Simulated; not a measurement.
# LiAl2O6Br, a composed functional: a self-consistent calculation at fixed positions

Program: an electronic-structure code (development build), plane waves with its own PAW datasets. The cell is a known structure type with other elements put in, at an estimated volume, with no exact symmetry. It was generated, and needn't be a real material.

## Input

Lengths are in Å, energies in eV and positions fractional. Keys for the starting density, mixing and convergence are left out.

```yaml
crystal:
  lattice:
    - [4.94197649, 0.07441246, -0.0216193]
    - [-2.4065459, 4.44735537, -0.04728061]
    - [-0.03033778, -0.09412639, 7.19591339]
  atoms:
    - { symbol: Li, position: [0.013882, 0.03292, 0.988392] }
    - { symbol: Al, position: [0.338646, 0.696611, 0.022943] }
    - { symbol: Al, position: [0.68772, 0.35644, 0.006597] }
    - { symbol: O, position: [0.988217, 0.63659, 0.132966] }
    - { symbol: O, position: [0.377463, 0.354102, 0.157743] }
    - { symbol: O, position: [0.673592, 0.029687, 0.13958] }
    - { symbol: O, position: [0.348254, 0.012407, 0.85348] }
    - { symbol: O, position: [0.628342, 0.669358, 0.848195] }
    - { symbol: O, position: [0.033778, 0.371222, 0.890058] }
    - { symbol: Br, position: [0.983601, 0.033743, 0.501402] }
kpoints:
  mp_grid: { grid: [4, 4, 3], shift: [0.5, 0.0, 0.5] }
magnetization:
  spin_polarized: false
scf:
  occupations: { method: fermi_dirac }
  lower_state_search: "off"
hamiltonian:
  pseudopotentials: { kind: paw }
  xc: { exchange: { b88: 0.69, slater: 0.31 }, correlation: pbe }
basis:
  ecutwfc: 420
```

## Result

- Free energy: -7375.2495 eV per cell, -737.5249 eV per atom (its zero depends on the PAW datasets)
- Energy extrapolated to zero smearing: -7374.9906 eV per cell
- Valence electrons: 52
- k-points at the start of the run: 24
- Spin: not polarised

Electrons near each atom are the smooth valence density's integral over a sphere (radii in Å: Li 1.40, Al 1.40, O 0.95, Br 1.40). The spheres may overlap, only waves up to 11 Å⁻¹ are summed, and the values aren't ionic charges.

| Atom | Electrons |
|---|---|
| Li 1 | 3.91 |
| Al 2 | 3.62 |
| Al 3 | 3.91 |
| O 4 | 5.64 |
| O 5 | 5.46 |
| O 6 | 5.53 |
| O 7 | 5.43 |
| O 8 | 5.42 |
| O 9 | 5.56 |
| Br 10 | 5.57 |

Long-wave Fourier components of the smooth valence density, as its integral over the cell times exp(-iG·r), in electrons:

| h k l | d, Å | Re | Im |
|---|---|---|---|
| 0 0 1 | 7.194 | 22.8 | -0.72 |
| 0 1 0 | 4.482 | 2.97 | -2.01 |
| 1 0 0 | 4.381 | 3.09 | 0.15 |
| 1 -1 0 | 4.274 | 3.42 | 1.92 |
| 0 1 -1 | 3.849 | -2.34 | -1.45 |
| 1 0 -1 | 3.775 | -4.24 | 0.17 |
| 0 1 1 | 3.761 | -6.30 | 1.00 |
| 1 0 1 | 3.709 | -0.75 | -1.18 |
| 1 -1 1 | 3.683 | -5.33 | 0.80 |
| 1 -1 -1 | 3.666 | -3.51 | -1.09 |
| 0 0 2 | 3.597 | 1.99 | -0.17 |
| 0 1 -2 | 2.841 | 4.11 | -1.96 |
| 1 0 -2 | 2.807 | 4.75 | 0.58 |
| 0 1 2 | 2.771 | 2.58 | -0.79 |

This state isn't known to be the ground state.
